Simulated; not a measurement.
# Ca4Bi2, PBE: a self-consistent calculation at fixed positions

Program: an electronic-structure code (development build), plane waves with its own PAW datasets. The cell is strained, with displaced atoms. It was generated, and needn't be a real material.

## Input

Lengths are in Å, energies in eV and positions fractional. Keys for the starting density, mixing and convergence are left out.

```yaml
crystal:
  lattice:
    - [0.022087, 4.816191, 0.013392]
    - [4.821411, 0.022087, 0.003627]
    - [2.415395, 2.395674, -8.320918]
  atoms:
    - { symbol: Ca, position: [0.491052, 0.002555, 0.012683] }
    - { symbol: Ca, position: [0.983701, 0.528314, 0.004855] }
    - { symbol: Ca, position: [0.36227, 0.33555, 0.310641] }
    - { symbol: Ca, position: [0.648451, 0.627737, 0.691963] }
    - { symbol: Bi, position: [0.099381, 0.150348, 0.71288] }
    - { symbol: Bi, position: [0.886347, 0.87805, 0.287885] }
kpoints:
  mp_grid: { grid: [4, 4, 2], shift: [0.0, 0.0, 0.5] }
magnetization:
  spin_polarized: false
scf:
  occupations: { method: fermi_dirac }
  lower_state_search: "off"
hamiltonian:
  pseudopotentials: { kind: paw }
  xc: pbe
basis:
  ecutwfc: 420
```

## Result

- Free energy: -32064.5763 eV per cell, -5344.0960 eV per atom (its zero depends on the PAW datasets)
- Energy extrapolated to zero smearing: -32064.5597 eV per cell
- Valence electrons: 70
- k-points at the start of the run: 16
- Spin: not polarised

Electrons near each atom are the smooth valence density's integral over a sphere (radii in Å: Ca 1.40, Bi 1.40). The spheres may overlap, only waves up to 11 Å⁻¹ are summed, and the values aren't ionic charges.

| Atom | Electrons |
|---|---|
| Ca 1 | 8.49 |
| Ca 2 | 8.48 |
| Ca 3 | 8.40 |
| Ca 4 | 8.39 |
| Bi 5 | 12.98 |
| Bi 6 | 13.00 |

Long-wave Fourier components of the smooth valence density, as its integral over the cell times exp(-iG·r), in electrons:

| h k l | d, Å | Re | Im |
|---|---|---|---|
| 0 0 1 | 8.329 | 5.11 | -0.92 |
| 1 0 0 | 4.633 | 8.39 | 1.44 |
| 0 1 0 | 4.633 | 5.85 | -1.17 |
| 0 1 1 | 4.629 | 5.46 | -1.19 |
| 1 0 1 | 4.620 | 1.90 | 1.43 |
| 0 0 2 | 4.165 | -15.1 | -1.31 |
| 1 0 -1 | 3.648 | -2.88 | -1.06 |
| 0 1 -1 | 3.643 | -4.75 | 4.36 |
| 0 1 2 | 3.638 | -5.12 | 3.35 |
| 1 0 2 | 3.628 | -6.17 | -0.46 |
| 1 1 1 | 3.423 | 17.4 | 0.98 |
| 1 -1 0 | 3.392 | 17.7 | -1.58 |
| 1 1 0 | 3.172 | -13.6 | -0.05 |
| 1 1 2 | 3.160 | -25.2 | 1.52 |

This state isn't known to be the ground state.
